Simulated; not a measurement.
# LaZn5, r2SCAN: a self-consistent calculation at fixed positions

Program: an electronic-structure code (development build), plane waves with its own PAW datasets. The cell is a slab in vacuum. It was generated, and needn't be a real material.

## Input

Lengths are in Å, energies in eV and positions fractional. Keys for the starting density, mixing and convergence are left out.

```yaml
crystal:
  lattice:
    - [5.556857, 0.0, 0.0]
    - [-2.661177, 4.69521, 0.0]
    - [0.0, 0.0, 19.23786326]
  atoms:
    - { symbol: La, position: [0.99737, 0.96127, 0.55509654] }
    - { symbol: Zn, position: [0.331438, 0.70113, 0.55816299] }
    - { symbol: Zn, position: [0.68048, 0.346217, 0.54934071] }
    - { symbol: Zn, position: [0.480832, 0.009891, 0.4447169] }
    - { symbol: Zn, position: [0.507813, 0.469406, 0.44183701] }
    - { symbol: Zn, position: [0.012981, 0.539429, 0.44434969] }
kpoints:
  mp_grid: { grid: [4, 4, 1], shift: [0.5, 0.0, 0.0] }
magnetization:
  spin_polarized: false
scf:
  occupations: { method: methfessel_paxton, width: 0.0335 }
  lower_state_search: "off"
hamiltonian:
  pseudopotentials: { kind: paw }
  xc: r2scan
efield:
  axis: 3
  dipole_correction: true
  amplitude: 0.296
basis:
  ecutwfc: 500
```

## Result

- Free energy: -22890.7482 eV per cell, -3815.1247 eV per atom (its zero depends on the PAW datasets)
- Energy extrapolated to zero smearing: -22890.7478 eV per cell
- Valence electrons: 71
- k-points at the start of the run: 8
- Spin: not polarised

Electrons near each atom are the smooth valence density's integral over a sphere (radii in Å: La 1.40, Zn 1.40). The spheres may overlap, only waves up to 11 Å⁻¹ are summed, and the values aren't ionic charges.

| Atom | Electrons |
|---|---|
| La 1 | 8.17 |
| Zn 2 | 11.21 |
| Zn 3 | 11.30 |
| Zn 4 | 11.24 |
| Zn 5 | 11.18 |
| Zn 6 | 11.18 |

Long-wave Fourier components of the smooth valence density, as its integral over the cell times exp(-iG·r), in electrons:

| h k l | d, Å | Re | Im |
|---|---|---|---|
| 0 0 1 | 19.238 | -65.8 | -0.97 |
| 0 0 2 | 9.619 | 51.7 | 1.95 |
| 0 0 3 | 6.413 | -31.9 | -2.86 |
| 1 0 0 | 4.834 | -12.7 | -1.10 |
| 0 0 4 | 4.809 | 10.6 | 3.47 |
| 1 -1 0 | 4.730 | -15.7 | -8.96 |
| 0 1 0 | 4.695 | -12.0 | 2.94 |
| 1 0 1 | 4.689 | 11.6 | 3.54 |
| 1 0 -1 | 4.689 | 12.1 | -1.81 |
| 1 -1 1 | 4.593 | 13.2 | 9.75 |
| 1 -1 -1 | 4.593 | 16.3 | 7.21 |
| 0 1 1 | 4.561 | 9.73 | 0.03 |
| 0 1 -1 | 4.561 | 12.8 | -5.20 |
| 1 0 2 | 4.319 | -8.98 | -4.97 |

This state isn't known to be the ground state.
